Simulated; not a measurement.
# MnS, PBEsol +U: a self-consistent calculation at fixed positions

Program: an electronic-structure code (development build), plane waves with its own PAW datasets. The cell is a known structure type with other elements put in, then strained and with its atoms displaced. It was generated, and needn't be a real material.

## Input

Lengths are in Å, energies in eV and positions fractional. Keys for the starting density, mixing and convergence are left out.

```yaml
crystal:
  lattice:
    - [-0.004344, 2.668384, 2.60369]
    - [2.668424, -0.020463, 2.61981]
    - [2.664283, 2.680364, -0.016323]
  atoms:
    - { symbol: Mn, position: [0.053676, 0.956257, 0.060329], spin: 4.5 }
    - { symbol: S, position: [0.498534, 0.490033, 0.476249] }
kpoints:
  mp_grid: { grid: [6, 6, 6], shift: [0.0, 0.0, 0.0] }
magnetization:
  spin_polarized: true
scf:
  occupations: { method: tetrahedron }
hamiltonian:
  pseudopotentials: { kind: paw }
  xc: pbesol
  hubbard:
    projectors: all-electron-ortho-atomic
    sites: [{ species: Mn, l: d, u: 5.51, j: 0.86 }]
    double_counting: amf
basis:
  ecutwfc: 420
```

## Result

- Free energy: -4757.6964 eV per cell, -2378.8482 eV per atom (its zero depends on the PAW datasets)
- Valence electrons: 21
- k-points at the start of the run: 112
- Spin: collinear
- Total spin moment of the cell: about 1.0 μB

Electrons near each atom are the smooth valence density's integral over a sphere (radii in Å: Mn 1.40, S 1.32). The spheres may overlap, only waves up to 11 Å⁻¹ are summed, and the values aren't ionic charges. The spin moments are the program's own, from other spheres that don't overlap.

| Atom | Electrons | Spin moment, μB |
|---|---|---|
| Mn 1 | 13.93 | 0.82 |
| S 2 | 5.43 | 0.04 |

Eigenvalues of the Hubbard occupation matrices (spin up; spin down):

- Mn 1 3d: 0.06 0.07 0.99 0.99 1.00; 0.03 0.09 0.12 0.99 0.99

Long-wave Fourier components of the smooth valence density, as its integral over the cell times exp(-iG·r), in electrons:

| h k l | d, Å | Re | Im |
|---|---|---|---|
| 0 1 0 | 3.084 | 7.24 | 2.68 |
| 0 0 1 | 3.078 | 6.93 | -4.32 |
| 1 0 0 | 3.059 | 7.04 | -3.49 |
| 1 1 1 | 3.053 | 6.70 | -5.09 |
| 1 0 1 | 2.684 | 9.27 | -5.96 |
| 0 1 1 | 2.668 | 11.5 | -0.56 |
| 1 1 0 | 2.620 | 11.4 | -0.45 |
| 1 -1 0 | 1.895 | 6.40 | -4.12 |
| 1 1 2 | 1.889 | 5.38 | -5.01 |
| 0 1 -1 | 1.887 | 6.18 | 4.27 |
| 1 0 -1 | 1.870 | 7.57 | 0.22 |
| 1 2 1 | 1.869 | 7.47 | -1.02 |
| 2 1 1 | 1.863 | 5.48 | -4.81 |
| 1 -1 1 | 1.621 | 3.15 | -4.88 |

This state isn't known to be the ground state.
